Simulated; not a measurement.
# F12Ga4, PBEsol: a self-consistent calculation at fixed positions

Program: an electronic-structure code (development build), plane waves with its own PAW datasets. The cell is a known structure type with other elements put in, then strained and with its atoms displaced. It was generated, and needn't be a real material.

## Input

Lengths are in Å, energies in eV and positions fractional. Keys for the starting density, mixing and convergence are left out.

```yaml
crystal:
  lattice:
    - [5.525995, -0.00366, -0.082812]
    - [-0.004832, 7.282454, -0.020032]
    - [-0.091459, -0.016756, 5.851745]
  atoms:
    - { symbol: F, position: [0.156999, 0.401108, 0.276381] }
    - { symbol: F, position: [0.857428, 0.623963, 0.800021] }
    - { symbol: F, position: [0.350201, 0.386267, 0.780195] }
    - { symbol: F, position: [0.656552, 0.602042, 0.282578] }
    - { symbol: Ga, position: [0.24316, 0.102092, 0.106652] }
    - { symbol: Ga, position: [0.745378, 0.896862, 0.610391] }
    - { symbol: Ga, position: [0.236345, 0.108451, 0.622455] }
    - { symbol: Ga, position: [0.737751, 0.906926, 0.120483] }
    - { symbol: F, position: [0.023143, 0.189637, 0.247662] }
    - { symbol: F, position: [0.965113, 0.800602, 0.74931] }
    - { symbol: F, position: [0.440175, 0.213934, 0.753348] }
    - { symbol: F, position: [0.55853, 0.803208, 0.265547] }
    - { symbol: F, position: [0.880545, 0.270393, 0.036773] }
    - { symbol: F, position: [0.121045, 0.724995, 0.537592] }
    - { symbol: F, position: [0.61773, 0.271582, 0.530763] }
    - { symbol: F, position: [0.351419, 0.737414, 0.045109] }
kpoints:
  mp_grid: { grid: [3, 3, 3], shift: [0.0, 0.0, 0.0] }
magnetization:
  spin_polarized: false
scf:
  occupations: { method: fermi_dirac }
  lower_state_search: "off"
hamiltonian:
  pseudopotentials: { kind: paw }
  xc: pbesol
basis:
  ecutwfc: 420
```

## Result

- Free energy: -24533.0580 eV per cell, -1533.3161 eV per atom (its zero depends on the PAW datasets)
- Energy extrapolated to zero smearing: -24532.8559 eV per cell
- Valence electrons: 136
- k-points at the start of the run: 14
- Spin: not polarised

Electrons near each atom are the smooth valence density's integral over a sphere (radii in Å: F 0.96, Ga 1.40). The spheres may overlap, only waves up to 11 Å⁻¹ are summed, and the values aren't ionic charges.

| Atom | Electrons |
|---|---|
| F 1 | 6.52 |
| F 2 | 6.64 |
| F 3 | 6.74 |
| F 4 | 6.54 |
| Ga 5 | 12.82 |
| Ga 6 | 12.88 |
| Ga 7 | 13.24 |
| Ga 8 | 13.35 |
| F 9 | 6.86 |
| F 10 | 6.96 |
| F 11 | 7.11 |
| F 12 | 6.94 |
| F 13 | 6.60 |
| F 14 | 6.58 |
| F 15 | 6.59 |
| F 16 | 6.56 |

Long-wave Fourier components of the smooth valence density, as its integral over the cell times exp(-iG·r), in electrons:

| h k l | d, Å | Re | Im |
|---|---|---|---|
| 0 1 0 | 7.282 | 22.0 | -0.44 |
| 0 0 1 | 5.850 | 0.49 | -0.74 |
| 1 0 0 | 5.524 | 1.92 | -0.69 |
| 0 1 -1 | 4.573 | -0.02 | -1.06 |
| 0 1 1 | 4.548 | 1.49 | -1.00 |
| 1 -1 0 | 4.404 | 26.7 | 0.78 |
| 1 1 0 | 4.398 | -25.4 | 1.70 |
| 1 0 -1 | 4.079 | -1.80 | -2.67 |
| 1 0 1 | 3.956 | 4.66 | -0.88 |
| 0 2 0 | 3.641 | -24.8 | 0.11 |
| 1 1 -1 | 3.563 | 31.1 | -13.5 |
| 1 -1 -1 | 3.554 | -35.2 | 9.16 |
| 1 -1 1 | 3.483 | 31.7 | 14.9 |
| 1 1 1 | 3.469 | -31.2 | -15.7 |

This state isn't known to be the ground state.
